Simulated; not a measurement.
# Zn2AuCu, PBE0: a self-consistent calculation at fixed positions

Program: an electronic-structure code (development build), plane waves with its own PAW datasets. The cell is strained, with displaced atoms. It was generated, and needn't be a real material.

## Input

Lengths are in Å, energies in eV and positions fractional. Keys for the starting density, mixing and convergence are left out.

```yaml
crystal:
  lattice:
    - [-0.029528, 3.125823, 3.149807]
    - [3.124637, 0.025699, 3.09458]
    - [3.099102, 3.045061, 0.051234]
  atoms:
    - { symbol: Zn, position: [0.234917, 0.26408, 0.253012] }
    - { symbol: Zn, position: [0.758678, 0.745321, 0.75444] }
    - { symbol: Au, position: [0.003068, 0.023276, 0.991066] }
    - { symbol: Cu, position: [0.483537, 0.507834, 0.506846], spin: 1.0 }
kpoints:
  mp_grid: { grid: [3, 3, 3], shift: [0, 0, 0] }
magnetization:
  spin_polarized: true
scf:
  occupations: { method: fermi_dirac }
hamiltonian:
  pseudopotentials: { kind: paw }
  xc: pbe0
basis:
  ecutwfc: 420
```

## Result

The hybrid ran on the mesh above. Its free energy and density were then corrected to a 5×5×5 mesh, by adding the change that a PBE run showed between the two meshes.

- Free energy: -26412.4874 eV per cell, -6603.1218 eV per atom (its zero depends on the PAW datasets)
- Valence electrons: 62
- k-points at the start of the run: 14
- Spin: collinear
- Total spin moment of the cell: about 0.3 μB

Electrons near each atom are the smooth valence density's integral over a sphere (radii in Å: Zn 1.40, Au 1.40, Cu 1.40). The spheres may overlap, only waves up to 11 Å⁻¹ are summed, and the values aren't ionic charges. The spin moments are the program's own, from other spheres that don't overlap.

| Atom | Electrons | Spin moment, μB |
|---|---|---|
| Zn 1 | 11.32 | 0.03 |
| Zn 2 | 11.33 | 0.03 |
| Au 3 | 17.98 | 0.03 |
| Cu 4 | 18.45 | 0.03 |

Long-wave Fourier components of the smooth valence density, as its integral over the cell times exp(-iG·r), in electrons:

| h k l | d, Å | Re | Im |
|---|---|---|---|
| 1 0 0 | 3.642 | -0.73 | -1.87 |
| 1 1 1 | 3.596 | -2.69 | -1.64 |
| 0 1 0 | 3.555 | -3.48 | -1.15 |
| 0 0 1 | 3.516 | -2.24 | 1.42 |
| 0 1 1 | 3.126 | 9.70 | -1.56 |
| 1 1 0 | 3.095 | 9.52 | -1.03 |
| 1 0 1 | 3.071 | 9.66 | 1.40 |
| 2 1 1 | 2.219 | 34.2 | 0.18 |
| 1 -1 0 | 2.210 | 34.0 | 3.59 |
| 1 0 -1 | 2.200 | 34.0 | 1.78 |
| 1 2 1 | 2.199 | 33.9 | -3.38 |
| 1 1 2 | 2.172 | 33.8 | -1.58 |
| 0 1 -1 | 2.143 | 33.2 | -1.73 |
| 1 -1 -1 | 1.896 | -5.97 | -1.79 |

This state isn't known to be the ground state.
